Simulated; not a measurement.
# Cd3Se4, r2SCAN: a self-consistent calculation at fixed positions

Program: an electronic-structure code (development build), plane waves with its own PAW datasets. The cell is a known structure type with other elements put in, then strained and with its atoms displaced. It was generated, and needn't be a real material.

## Input

Lengths are in Å, energies in eV and positions fractional. Keys for the starting density, mixing and convergence are left out.

```yaml
crystal:
  lattice:
    - [0.000128, 6.096944, 0.009971]
    - [6.147537, 0.000128, 0.018142]
    - [3.056765, 3.039156, -5.664355]
  atoms:
    - { symbol: Cd, position: [0.78639, 0.263142, 0.479964] }
    - { symbol: Cd, position: [0.981348, 0.986703, 0.007733] }
    - { symbol: Se, position: [0.424, 0.424323, 0.728082] }
    - { symbol: Se, position: [0.56314, 0.112954, 0.332567] }
    - { symbol: Se, position: [0.878422, 0.853388, 0.736874] }
    - { symbol: Se, position: [0.141821, 0.593233, 0.253935] }
    - { symbol: Cd, position: [0.523778, 0.518461, 0.979191] }
kpoints:
  mp_grid: { grid: [4, 4, 3], shift: [0.0, 0.5, 0.0] }
magnetization:
  spin_polarized: false
scf:
  occupations: { method: fermi_dirac }
  lower_state_search: "off"
hamiltonian:
  pseudopotentials: { kind: paw }
  xc: r2scan
basis:
  ecutwfc: 500
```

## Result

- Free energy: -46718.0517 eV per cell, -6674.0074 eV per atom (its zero depends on the PAW datasets)
- Energy extrapolated to zero smearing: -46717.9444 eV per cell
- Valence electrons: 124
- k-points at the start of the run: 24
- Spin: not polarised

Electrons near each atom are the smooth valence density's integral over a sphere (radii in Å: Cd 1.40, Se 1.40). The spheres may overlap, only waves up to 11 Å⁻¹ are summed, and the values aren't ionic charges.

| Atom | Electrons |
|---|---|
| Cd 1 | 18.95 |
| Cd 2 | 18.51 |
| Se 3 | 14.97 |
| Se 4 | 14.93 |
| Se 5 | 15.06 |
| Se 6 | 15.07 |
| Cd 7 | 18.96 |

Long-wave Fourier components of the smooth valence density, as its integral over the cell times exp(-iG·r), in electrons:

| h k l | d, Å | Re | Im |
|---|---|---|---|
| 0 0 1 | 5.678 | 6.95 | 0.92 |
| 0 1 0 | 5.420 | -6.45 | -10.4 |
| 0 1 1 | 5.393 | -9.71 | 20.5 |
| 1 0 0 | 5.379 | -2.47 | 19.2 |
| 1 0 1 | 5.364 | -4.24 | -17.8 |
| 1 1 1 | 4.329 | 17.6 | 6.95 |
| 1 -1 0 | 4.329 | 17.3 | 0.24 |
| 1 1 0 | 3.454 | 41.4 | 38.4 |
| 1 -1 1 | 3.446 | 49.2 | 47.2 |
| 1 -1 -1 | 3.439 | 44.0 | -47.6 |
| 1 1 2 | 3.432 | 36.9 | -43.5 |
| 0 1 -1 | 3.232 | 4.06 | 23.7 |
| 1 0 -1 | 3.221 | 8.89 | -8.93 |
| 0 1 2 | 3.215 | 16.6 | -13.9 |

This state isn't known to be the ground state.
